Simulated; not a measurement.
# Cl2MgP6, ωPBEh: a self-consistent calculation at fixed positions

Program: an electronic-structure code (development build), plane waves with its own PAW datasets. The cell is a known structure type with other elements put in, at an estimated volume. It was generated, and needn't be a real material.

## Input

Lengths are in Å, energies in eV and positions fractional. Keys for the starting density, mixing and convergence are left out.

```yaml
crystal:
  lattice:
    - [6.1789, 0.0, 0.0]
    - [-3.08945, 5.351088, 0.0]
    - [0.0, 0.0, 4.601308]
  atoms:
    - { symbol: Cl, position: [0.3333, 0.6667, 0.2641] }
    - { symbol: Cl, position: [0.6667, 0.3333, 0.7359] }
    - { symbol: Mg, position: [0.0, 0.0, 0.0] }
    - { symbol: P, position: [0.8221, 0.1779, 0.243] }
    - { symbol: P, position: [0.8221, 0.6442, 0.243] }
    - { symbol: P, position: [0.3558, 0.1779, 0.243] }
    - { symbol: P, position: [0.1779, 0.8221, 0.757] }
    - { symbol: P, position: [0.6442, 0.8221, 0.757] }
    - { symbol: P, position: [0.1779, 0.3558, 0.757] }
kpoints:
  mp_grid: { grid: [2, 2, 3], shift: [0, 0, 0] }
magnetization:
  spin_polarized: false
scf:
  occupations: { method: fermi_dirac }
hamiltonian:
  pseudopotentials: { kind: paw }
  xc: wpbeh
basis:
  ecutwfc: 420
```

## Result

The hybrid ran on the mesh above. Its free energy and density were then corrected to a 4×4×4 mesh, by adding the change that a PBE run showed between the two meshes.

- Free energy: -8614.1985 eV per cell, -957.1332 eV per atom (its zero depends on the PAW datasets)
- Valence electrons: 54
- k-points at the start of the run: 6
- Spin: not polarised

Electrons near each atom are the smooth valence density's integral over a sphere (radii in Å: Cl 1.28, Mg 1.40, P 1.39). The spheres may overlap, only waves up to 11 Å⁻¹ are summed, and the values aren't ionic charges.

| Atom | Electrons |
|---|---|
| Cl 1 | 6.20 |
| Cl 2 | 6.20 |
| Mg 3 | 10.60 |
| P 4 | 4.10 |
| P 5 | 4.10 |
| P 6 | 4.10 |
| P 7 | 4.10 |
| P 8 | 4.10 |
| P 9 | 4.10 |

Long-wave Fourier components of the smooth valence density, as its integral over the cell times exp(-iG·r), in electrons:

| h k l | d, Å | Re | Im |
|---|---|---|---|
| 0 1 0 | 5.351 | 4.97 | 0.00 |
| 1 0 0 | 5.351 | 4.97 | 0.00 |
| 1 -1 0 | 5.351 | 4.96 | 0.00 |
| 0 0 1 | 4.601 | 8.37 | 0.00 |
| 0 1 1 | 3.489 | 10.9 | 0.00 |
| 0 1 -1 | 3.489 | 5.32 | 0.00 |
| 1 0 1 | 3.489 | 5.32 | 0.00 |
| 1 0 -1 | 3.489 | 10.9 | 0.00 |
| 1 -1 1 | 3.489 | 10.9 | 0.00 |
| 1 -1 -1 | 3.489 | 5.32 | 0.00 |
| 1 1 0 | 3.090 | 11.2 | 0.00 |
| 1 -2 0 | 3.090 | 11.2 | 0.00 |
| 2 -1 0 | 3.090 | 11.2 | 0.00 |
| 0 2 0 | 2.675 | 0.28 | 0.00 |

This state isn't known to be the ground state.
